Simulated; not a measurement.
# Os8Si8Sm4, PBE: a self-consistent calculation at fixed positions

Program: an electronic-structure code (development build), plane waves with its own PAW datasets. The cell is a slab in vacuum. It was generated, and needn't be a real material.

## Input

Lengths are in Å, energies in eV and positions fractional. Keys for the starting density, mixing and convergence are left out.

```yaml
crystal:
  lattice:
    - [5.572128, 0.0, 0.0]
    - [1.384862, 3.860164, 0.0]
    - [0.0, 0.0, 26.1481]
  atoms:
    - { symbol: Os, position: [0.817597, 0.618453, 0.133303] }
    - { symbol: Os, position: [0.074178, 0.472639, 0.279195] }
    - { symbol: Os, position: [0.424023, 0.289807, 0.425946] }
    - { symbol: Os, position: [0.745071, 0.13141, 0.562836] }
    - { symbol: Os, position: [0.649271, 0.142158, 0.0591] }
    - { symbol: Os, position: [0.95154, 0.034505, 0.208411] }
    - { symbol: Os, position: [0.238086, 0.9011, 0.347472] }
    - { symbol: Os, position: [0.55646, 0.72787, 0.495717] }
    - { symbol: Si, position: [0.296068, 0.388941, 0.010282] }
    - { symbol: Si, position: [0.582482, 0.222705, 0.14969] }
    - { symbol: Si, position: [0.935065, 0.046149, 0.298186] }
    - { symbol: Si, position: [0.212255, 0.952653, 0.439741] }
    - { symbol: Si, position: [0.832992, 0.616484, 0.054019] }
    - { symbol: Si, position: [0.148974, 0.417553, 0.192174] }
    - { symbol: Si, position: [0.493237, 0.242337, 0.328823] }
    - { symbol: Si, position: [0.790048, 0.110567, 0.480545] }
    - { symbol: Sm, position: [0.223915, 0.91974, 0.099786] }
    - { symbol: Sm, position: [0.517614, 0.814293, 0.239818] }
    - { symbol: Sm, position: [0.859344, 0.585114, 0.386856] }
    - { symbol: Sm, position: [0.160747, 0.425598, 0.533954] }
kpoints:
  mp_grid: { grid: [4, 5, 1], shift: [0.0, 0.0, 0.0] }
magnetization:
  spin_polarized: false
scf:
  occupations: { method: fermi_dirac }
  lower_state_search: "off"
hamiltonian:
  pseudopotentials: { kind: paw }
  xc: pbe
basis:
  ecutwfc: 420
```

## Result

- Free energy: -129123.8859 eV per cell, -6456.1943 eV per atom (its zero depends on the PAW datasets)
- Energy extrapolated to zero smearing: -129122.3878 eV per cell
- Valence electrons: 224
- k-points at the start of the run: 11
- Spin: not polarised

Electrons near each atom are the smooth valence density's integral over a sphere (radii in Å: Os 1.40, Si 1.40, Sm 1.40). The spheres may overlap, only waves up to 11 Å⁻¹ are summed, and the values aren't ionic charges.

| Atom | Electrons |
|---|---|
| Os 1 | 15.42 |
| Os 2 | 15.40 |
| Os 3 | 15.19 |
| Os 4 | 14.82 |
| Os 5 | 15.34 |
| Os 6 | 15.28 |
| Os 7 | 15.36 |
| Os 8 | 15.02 |
| Si 9 | 3.21 |
| Si 10 | 4.00 |
| Si 11 | 5.20 |
| Si 12 | 4.43 |
| Si 13 | 4.75 |
| Si 14 | 4.43 |
| Si 15 | 3.78 |
| Si 16 | 4.38 |
| Sm 17 | 13.78 |
| Sm 18 | 13.81 |
| Sm 19 | 13.78 |
| Sm 20 | 13.73 |

Long-wave Fourier components of the smooth valence density, as the integral over the cell of the density times exp(-iG·r), in electrons:

| h k l | d, Å | Re | Im |
|---|---|---|---|
| 0 0 1 | 26.148 | -40.1 | -113 |
| 0 0 2 | 13.074 | 22.0 | -19.0 |
| 0 0 3 | 8.716 | -27.8 | -13.2 |
| 0 0 4 | 6.537 | 6.43 | -27.5 |
| 1 0 0 | 5.245 | 3.70 | 7.20 |
| 0 0 5 | 5.230 | -12.3 | 3.07 |
| 1 0 1 | 5.142 | 2.26 | -4.51 |
| 1 0 -1 | 5.142 | 12.2 | 21.7 |
| 1 0 2 | 4.868 | -2.05 | 4.14 |
| 1 0 -2 | 4.868 | -51.3 | 15.8 |
| 1 0 3 | 4.494 | 4.14 | 2.48 |
| 1 0 -3 | 4.494 | 4.78 | -32.2 |
| 0 0 6 | 4.358 | -21.5 | -24.7 |
| 1 0 4 | 4.091 | -15.1 | -8.99 |

This state isn't known to be the ground state. Spin polarisation was switched off, and a magnetic state may lie much lower.
